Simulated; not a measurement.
# Sb3Nb2, r2SCAN +U: a self-consistent calculation at fixed positions

Program: an electronic-structure code (development build), plane waves with its own PAW datasets. The cell is a crystal's, with a point defect. It was generated, and needn't be a real material.

## Input

Lengths are in Å, energies in eV and positions fractional. Keys for the starting density, mixing and convergence are left out.

```yaml
crystal:
  lattice:
    - [0.009681, 3.608359, -0.021311]
    - [4.905773, -1.790554, 0.025137]
    - [-0.926494, 1.843915, -7.251282]
  atoms:
    - { symbol: Sb, position: [0.410908, 0.705908, 0.870635] }
    - { symbol: Sb, position: [0.618645, 0.301566, 0.117257] }
    - { symbol: Sb, position: [0.111516, 0.760464, 0.459603] }
    - { symbol: Nb, position: [0.153094, 0.132053, 0.787729] }
    - { symbol: Nb, position: [0.830918, 0.894107, 0.209195] }
kpoints:
  mp_grid: { grid: [5, 4, 3], shift: [0.5, 0.5, 0.5] }
magnetization:
  spin_polarized: false
scf:
  occupations: { method: fermi_dirac }
  lower_state_search: "off"
hamiltonian:
  pseudopotentials: { kind: paw }
  xc: r2scan
  hubbard:
    projectors: all-electron-ortho-atomic
    sites: [{ species: Nb, l: d, u_eff: 1.54 }]
basis:
  ecutwfc: 500
```

## Result

- Free energy: -28620.0632 eV per cell, -5724.0126 eV per atom (its zero depends on the PAW datasets)
- Energy extrapolated to zero smearing: -28619.9977 eV per cell
- Valence electrons: 71
- k-points at the start of the run: 30
- Spin: not polarised

Electrons near each atom are the smooth valence density's integral over a sphere (radii in Å: Sb 1.40, Nb 1.40). The spheres may overlap, only waves up to 11 Å⁻¹ are summed, and the values aren't ionic charges.

| Atom | Electrons |
|---|---|
| Sb 1 | 13.21 |
| Sb 2 | 13.24 |
| Sb 3 | 13.26 |
| Nb 4 | 11.15 |
| Nb 5 | 11.30 |

Eigenvalues of the Hubbard occupation matrices (for one spin):

- Nb 4 4d: 0.30 0.35 0.47 0.49 0.52
- Nb 5 4d: 0.29 0.43 0.44 0.50 0.54

Long-wave Fourier components of the smooth valence density, as its integral over the cell times exp(-iG·r), in electrons:

| h k l | d, Å | Re | Im |
|---|---|---|---|
| 0 0 1 | 7.237 | 11.8 | -2.63 |
| 0 1 0 | 4.869 | 8.17 | 11.0 |
| 0 1 -1 | 4.309 | -2.01 | -10.6 |
| 0 1 1 | 3.816 | -2.46 | -11.8 |
| 0 0 2 | 3.619 | -4.85 | 4.81 |
| 1 -1 1 | 3.329 | -6.57 | 10.5 |
| 1 0 0 | 3.327 | 0.08 | -4.36 |
| 1 0 1 | 3.277 | 2.67 | 5.16 |
| 1 -1 0 | 3.247 | 1.82 | -5.33 |
| 0 1 -2 | 3.105 | 8.70 | 7.25 |
| 1 -1 2 | 2.842 | -26.1 | -9.78 |
| 1 0 -1 | 2.820 | -30.0 | 8.63 |
| 0 1 2 | 2.738 | -23.0 | 6.66 |
| 1 0 2 | 2.731 | 17.0 | -1.84 |

This state isn't known to be the ground state.
